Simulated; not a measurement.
# Fe2YRu2, PBE: a self-consistent calculation at fixed positions

Program: an electronic-structure code (development build), plane waves with its own PAW datasets. The cell is a known structure type with other elements put in, then strained and with its atoms displaced. It was generated, and needn't be a real material.

## Input

Lengths are in Å, energies in eV and positions fractional. Keys for the starting density, mixing and convergence are left out.

```yaml
crystal:
  lattice:
    - [-0.006809, 3.758151, -0.003184]
    - [3.752996, -0.006809, -0.029011]
    - [1.912179, 1.879961, -5.089776]
  atoms:
    - { symbol: Fe, position: [0.755255, 0.285731, 0.480449] }
    - { symbol: Fe, position: [0.207625, 0.728505, 0.536515] }
    - { symbol: "Y", position: [0.000625, 0.010419, 0.998393] }
    - { symbol: Ru, position: [0.383786, 0.363748, 0.220982] }
    - { symbol: Ru, position: [0.622017, 0.682937, 0.722303] }
kpoints:
  mp_grid: { grid: [5, 5, 4], shift: [0.5, 0.0, 0.5] }
magnetization:
  spin_polarized: false
scf:
  occupations: { method: fermi_dirac }
  lower_state_search: "off"
hamiltonian:
  pseudopotentials: { kind: paw }
  xc: pbe
basis:
  ecutwfc: 420
```

## Result

- Free energy: -24565.0797 eV per cell, -4913.0159 eV per atom (its zero depends on the PAW datasets)
- Energy extrapolated to zero smearing: -24564.9754 eV per cell
- Valence electrons: 75
- k-points at the start of the run: 50
- Spin: not polarised

Electrons near each atom are the smooth valence density's integral over a sphere (radii in Å: Fe 1.40, Y 1.40, Ru 1.40). The spheres may overlap, only waves up to 11 Å⁻¹ are summed, and the values aren't ionic charges.

| Atom | Electrons |
|---|---|
| Fe 1 | 16.69 |
| Fe 2 | 16.88 |
| Y 3 | 9.13 |
| Ru 4 | 15.58 |
| Ru 5 | 16.06 |

Long-wave Fourier components of the smooth valence density, as its integral over the cell times exp(-iG·r), in electrons:

| h k l | d, Å | Re | Im |
|---|---|---|---|
| 0 0 1 | 5.073 | -19.4 | 1.55 |
| 0 1 1 | 3.537 | -12.3 | -0.94 |
| 1 0 1 | 3.526 | -7.92 | -2.29 |
| 1 0 0 | 3.522 | -6.15 | 0.67 |
| 0 1 0 | 3.502 | -9.88 | 1.49 |
| 1 -1 0 | 2.660 | -0.07 | -1.02 |
| 1 1 1 | 2.651 | 0.25 | -0.44 |
| 0 0 2 | 2.537 | 8.24 | -7.66 |
| 0 1 2 | 2.532 | 16.1 | 1.09 |
| 1 0 2 | 2.516 | 11.1 | 3.94 |
| 1 0 -1 | 2.512 | 8.36 | -3.32 |
| 0 1 -1 | 2.493 | 23.9 | -4.51 |
| 1 -1 -1 | 2.365 | 26.4 | 4.13 |
| 1 1 2 | 2.361 | 25.9 | -0.35 |

This state isn't known to be the ground state.
